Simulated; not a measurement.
# LiCoO2, HSE06: a self-consistent calculation at fixed positions

Program: an electronic-structure code (development build), plane waves with its own PAW datasets. The cell is strained, with displaced atoms. It was generated, and needn't be a real material.

## Input

Lengths are in Å, energies in eV and positions fractional. Keys for the starting density, mixing and convergence are left out.

```yaml
crystal:
  lattice:
    - [1.432143, 2.479027, -0.000156]
    - [-1.431456, 2.47863, -0.00178]
    - [0.002474, -1.654412, 4.756466]
  atoms:
    - { symbol: Li, position: [0.991324, 0.00285, 0.997422], spin: 0.0 }
    - { symbol: Co, position: [0.490732, 0.496754, 0.49664], spin: 3.0 }
    - { symbol: O, position: [0.225423, 0.228761, 0.709577], spin: 0.0 }
    - { symbol: O, position: [0.758598, 0.774984, 0.28708], spin: 0.0 }
kpoints:
  mp_grid: { grid: [5, 5, 2], shift: [0, 0, 0] }
magnetization:
  spin_polarized: true
scf:
  occupations: { method: cold, width: 0.0842 }
hamiltonian:
  pseudopotentials: { kind: paw }
  xc: hse06
basis:
  ecutwfc: 420
```

## Result

The hybrid ran on the mesh above. Its free energy and density were then corrected to a 7×7×4 mesh, by adding the change that a PBE run showed between the two meshes.

- Free energy: -6465.0449 eV per cell, -1616.2612 eV per atom (its zero depends on the PAW datasets)
- Valence electrons: 32
- k-points at the start of the run: 26
- Spin: collinear, with every site's spin moment under 0.01 μB

Electrons near each atom are the smooth valence density's integral over a sphere (radii in Å: Li 1.40, Co 1.39, O 0.95). The spheres may overlap, only waves up to 11 Å⁻¹ are summed, and the values aren't ionic charges.

| Atom | Electrons |
|---|---|
| Li 1 | 3.15 |
| Co 2 | 17.69 |
| O 3 | 5.76 |
| O 4 | 5.77 |

Long-wave Fourier components of the smooth valence density, as the integral over the cell of the density times exp(-iG·r), in electrons:

| h k l | d, Å | Re | Im |
|---|---|---|---|
| 0 0 1 | 4.756 | -15.0 | -0.30 |
| 1 0 0 | 2.444 | -8.62 | -0.51 |
| 1 1 -1 | 2.443 | -9.46 | -0.60 |
| 0 1 0 | 2.442 | -8.31 | -0.27 |
| 0 0 2 | 2.378 | 5.92 | 0.38 |
| 0 1 -1 | 2.343 | 5.10 | 0.10 |
| 1 0 -1 | 2.342 | 5.13 | 0.17 |
| 1 1 0 | 2.341 | 5.25 | 0.64 |
| 1 0 1 | 2.037 | 17.0 | 1.23 |
| 1 1 -2 | 2.036 | 17.2 | 0.46 |
| 0 1 1 | 2.034 | 16.9 | 0.39 |
| 0 1 -2 | 1.873 | -5.78 | 0.06 |
| 1 0 -2 | 1.871 | -5.56 | -0.05 |
| 1 1 1 | 1.871 | -4.96 | -0.70 |

This state isn't known to be the ground state. A hybrid can settle in a wrong state on a partly filled d or f shell, so these values are doubtful.
